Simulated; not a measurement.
# MnKCs2F6, r2SCAN: a self-consistent calculation at fixed positions

Program: an electronic-structure code (development build), plane waves with its own PAW datasets. The cell is disordered. It was generated, and needn't be a real material.

## Input

Lengths are in Å, energies in eV and positions fractional. Keys for the starting density, mixing and convergence are left out.

```yaml
crystal:
  lattice:
    - [5.556555, -0.153412, 0.453069]
    - [0.813548, 6.517311, -0.601538]
    - [-0.736266, 0.147319, 5.338551]
  atoms:
    - { symbol: Mn, position: [0.969941, 0.849955, 0.657844] }
    - { symbol: K, position: [0.578146, 0.168727, 0.503682] }
    - { symbol: Cs, position: [0.035621, 0.425732, 0.148798] }
    - { symbol: Cs, position: [0.490931, 0.801439, 0.966617] }
    - { symbol: F, position: [0.850723, 0.548048, 0.610657] }
    - { symbol: F, position: [0.16186, 0.104986, 0.805571] }
    - { symbol: F, position: [0.202099, 0.38422, 0.639334] }
    - { symbol: F, position: [0.443228, 0.222704, 0.944871] }
    - { symbol: F, position: [0.534328, 0.435329, 0.190418] }
    - { symbol: F, position: [0.028724, 0.195415, 0.555728] }
kpoints:
  mp_grid: { grid: [3, 3, 4], shift: [0.5, 0.5, 0.5] }
magnetization:
  spin_polarized: false
scf:
  occupations: { method: fermi_dirac, width: 0.0914 }
  lower_state_search: "off"
hamiltonian:
  pseudopotentials: { kind: paw }
  xc: r2scan
basis:
  ecutwfc: 500
```

## Result

- Free energy: -21667.1961 eV per cell, -2166.7196 eV per atom (its zero depends on the PAW datasets)
- Energy extrapolated to zero smearing: -21667.0761 eV per cell
- Valence electrons: 84
- k-points at the start of the run: 18
- Spin: not polarised

Electrons near each atom are the smooth valence density's integral over a sphere (radii in Å: Mn 1.40, K 1.40, Cs 1.40, F 0.96). The spheres may overlap, only waves up to 11 Å⁻¹ are summed, and the values aren't ionic charges.

| Atom | Electrons |
|---|---|
| Mn 1 | 13.91 |
| K 2 | 7.90 |
| Cs 3 | 6.75 |
| Cs 4 | 6.72 |
| F 5 | 6.66 |
| F 6 | 6.70 |
| F 7 | 6.67 |
| F 8 | 6.63 |
| F 9 | 6.67 |
| F 10 | 6.70 |

Long-wave Fourier components of the smooth valence density, as its integral over the cell times exp(-iG·r), in electrons:

| h k l | d, Å | Re | Im |
|---|---|---|---|
| 0 1 0 | 6.551 | -1.55 | -14.6 |
| 1 0 0 | 5.548 | 9.38 | -4.42 |
| 0 0 1 | 5.367 | -9.18 | 21.1 |
| 1 1 0 | 4.421 | -8.43 | 5.27 |
| 0 1 -1 | 4.315 | 1.73 | -11.5 |
| 1 -1 0 | 4.068 | 13.5 | -11.0 |
| 0 1 1 | 4.006 | -5.20 | 15.3 |
| 1 0 -1 | 3.957 | -24.6 | -24.8 |
| 1 0 1 | 3.765 | -12.7 | 10.0 |
| 1 1 -1 | 3.575 | 1.21 | 0.29 |
| 0 2 0 | 3.275 | -5.61 | 6.25 |
| 1 1 1 | 3.270 | -2.47 | -12.5 |
| 1 -1 1 | 3.259 | 4.94 | 11.4 |
| 1 -1 -1 | 3.226 | -6.79 | -10.4 |

This state isn't known to be the ground state.
